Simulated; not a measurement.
# Mg4Tm4, PBE: a self-consistent calculation at fixed positions

Program: an electronic-structure code (development build), plane waves with its own PAW datasets. The cell is strained, with displaced atoms. It was generated, and needn't be a real material.

## Input

Lengths are in Å, energies in eV and positions fractional. Keys for the starting density, mixing and convergence are left out.

```yaml
crystal:
  lattice:
    - [3.816968, -0.10147, -3.628156]
    - [-0.095116, 7.084497, 0.107823]
    - [3.718435, 0.006354, 3.529624]
  atoms:
    - { symbol: Mg, position: [0.993952, 0.007803, 0.996495] }
    - { symbol: Mg, position: [0.006686, 0.518779, 0.010667] }
    - { symbol: Mg, position: [0.534483, 0.034433, 0.490939] }
    - { symbol: Mg, position: [0.488095, 0.497228, 0.493217] }
    - { symbol: Tm, position: [0.972847, 0.236358, 0.484845] }
    - { symbol: Tm, position: [0.992196, 0.748617, 0.506598] }
    - { symbol: Tm, position: [0.494672, 0.252528, 0.042523] }
    - { symbol: Tm, position: [0.482164, 0.752541, 0.016856] }
kpoints:
  mp_grid: { grid: [4, 3, 4], shift: [0.5, 0.5, 0.5] }
magnetization:
  spin_polarized: false
scf:
  occupations: { method: fermi_dirac }
  lower_state_search: "off"
hamiltonian:
  pseudopotentials: { kind: paw }
  xc: pbe
basis:
  ecutwfc: 420
```

## Result

- Free energy: -59340.1127 eV per cell, -7417.5141 eV per atom (its zero depends on the PAW datasets)
- Energy extrapolated to zero smearing: -59339.3906 eV per cell
- Valence electrons: 132
- k-points at the start of the run: 24
- Spin: not polarised

Electrons near each atom are the smooth valence density's integral over a sphere (radii in Å: Mg 1.40, Tm 1.40). The spheres may overlap, only waves up to 11 Å⁻¹ are summed, and the values aren't ionic charges.

| Atom | Electrons |
|---|---|
| Mg 1 | 9.11 |
| Mg 2 | 9.08 |
| Mg 3 | 9.14 |
| Mg 4 | 9.10 |
| Tm 5 | 20.98 |
| Tm 6 | 20.93 |
| Tm 7 | 20.96 |
| Tm 8 | 20.92 |

Long-wave Fourier components of the smooth valence density, as its integral over the cell times exp(-iG·r), in electrons:

| h k l | d, Å | Re | Im |
|---|---|---|---|
| 0 1 0 | 7.080 | 1.48 | -1.45 |
| 1 0 0 | 5.256 | 0.03 | 2.67 |
| 0 0 1 | 5.120 | -0.71 | -9.66 |
| 1 -1 0 | 4.303 | -2.32 | 0.39 |
| 0 1 1 | 4.157 | -6.62 | 3.39 |
| 1 1 0 | 4.143 | 5.88 | 6.08 |
| 0 1 -1 | 4.141 | 4.31 | 2.37 |
| 1 0 1 | 3.766 | -38.4 | -1.51 |
| 1 0 -1 | 3.577 | -37.3 | -13.3 |
| 0 2 0 | 3.540 | -38.8 | -7.65 |
| 1 -1 1 | 3.360 | -0.99 | 1.10 |
| 1 1 1 | 3.290 | -1.77 | -3.52 |
| 1 -1 -1 | 3.232 | -0.15 | -0.79 |
| 1 1 -1 | 3.155 | -3.13 | -3.81 |

This state isn't known to be the ground state.
